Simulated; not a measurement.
# FeO3Y, r2SCAN +U: a self-consistent calculation at fixed positions

Program: an electronic-structure code (development build), plane waves with its own PAW datasets. The cell is a known structure type with other elements put in, at an estimated volume. It was generated, and needn't be a real material.

## Input

Lengths are in Å, energies in eV and positions fractional. Keys for the starting density, mixing and convergence are left out.

```yaml
crystal:
  lattice:
    - [3.99925509, 0.0, 0.0]
    - [0.0, 3.99925509, 0.0]
    - [0.0, 0.0, 3.99925509]
  atoms:
    - { symbol: Fe, position: [0.0, 0.0, 0.0], spin: 5.0 }
    - { symbol: O, position: [0.5, 0.0, 0.0] }
    - { symbol: O, position: [0.0, 0.5, 0.0] }
    - { symbol: O, position: [0.0, 0.0, 0.5] }
    - { symbol: "Y", position: [0.5, 0.5, 0.5] }
kpoints:
  mp_grid: { grid: [5, 5, 5], shift: [0.5, 0.5, 0.5] }
magnetization:
  spin_polarized: true
scf:
  occupations: { method: fermi_dirac, width: 0.0255 }
hamiltonian:
  pseudopotentials: { kind: paw }
  xc: r2scan
  hubbard:
    projectors: all-electron-ortho-atomic
    sites: [{ species: Fe, l: d, u_eff: 3.8 }]
basis:
  ecutwfc: 500
```

## Result

- Free energy: -10053.9684 eV per cell, -2010.7937 eV per atom (its zero depends on the PAW datasets)
- Energy extrapolated to zero smearing: -10053.9684 eV per cell
- Valence electrons: 45
- k-points at the start of the run: 10
- Spin: collinear
- Total spin moment of the cell: about 5.0 μB

Electrons near each atom are the smooth valence density's integral over a sphere (radii in Å: Fe 1.40, O 0.95, Y 1.40). The spheres may overlap, only waves up to 11 Å⁻¹ are summed, and the values aren't ionic charges. The spin moments are the program's own, from other spheres that don't overlap.

| Atom | Electrons | Spin moment, μB |
|---|---|---|
| Fe 1 | 15.87 | 4.09 |
| O 2 | 5.71 | 0.19 |
| O 3 | 5.71 | 0.19 |
| O 4 | 5.71 | 0.19 |
| Y 5 | 8.42 | -0.01 |

Eigenvalues of the Hubbard occupation matrices (spin up; spin down):

- Fe 1 3d: 0.99 0.99 1.00 1.00 1.00; 0.08 0.08 0.08 0.23 0.23

Long-wave Fourier components of the smooth valence density, as the integral over the cell of the density times exp(-iG·r), in electrons:

| h k l | d, Å | Re | Im |
|---|---|---|---|
| 0 0 1 | 3.999 | 11.2 | 0.00 |
| 0 1 0 | 3.999 | 11.2 | 0.00 |
| 1 0 0 | 3.999 | 11.2 | 0.00 |
| 0 1 1 | 2.828 | 11.1 | 0.00 |
| 0 1 -1 | 2.828 | 11.1 | 0.00 |
| 1 0 1 | 2.828 | 11.1 | 0.00 |
| 1 0 -1 | 2.828 | 11.1 | 0.00 |
| 1 1 0 | 2.828 | 11.1 | 0.00 |
| 1 -1 0 | 2.828 | 11.1 | 0.00 |
| 1 1 1 | 2.309 | -5.20 | 0.00 |
| 1 1 -1 | 2.309 | -5.20 | 0.00 |
| 1 -1 1 | 2.309 | -5.20 | 0.00 |
| 1 -1 -1 | 2.309 | -5.20 | 0.00 |
| 0 0 2 | 2.000 | 20.2 | 0.00 |

This state isn't known to be the ground state.
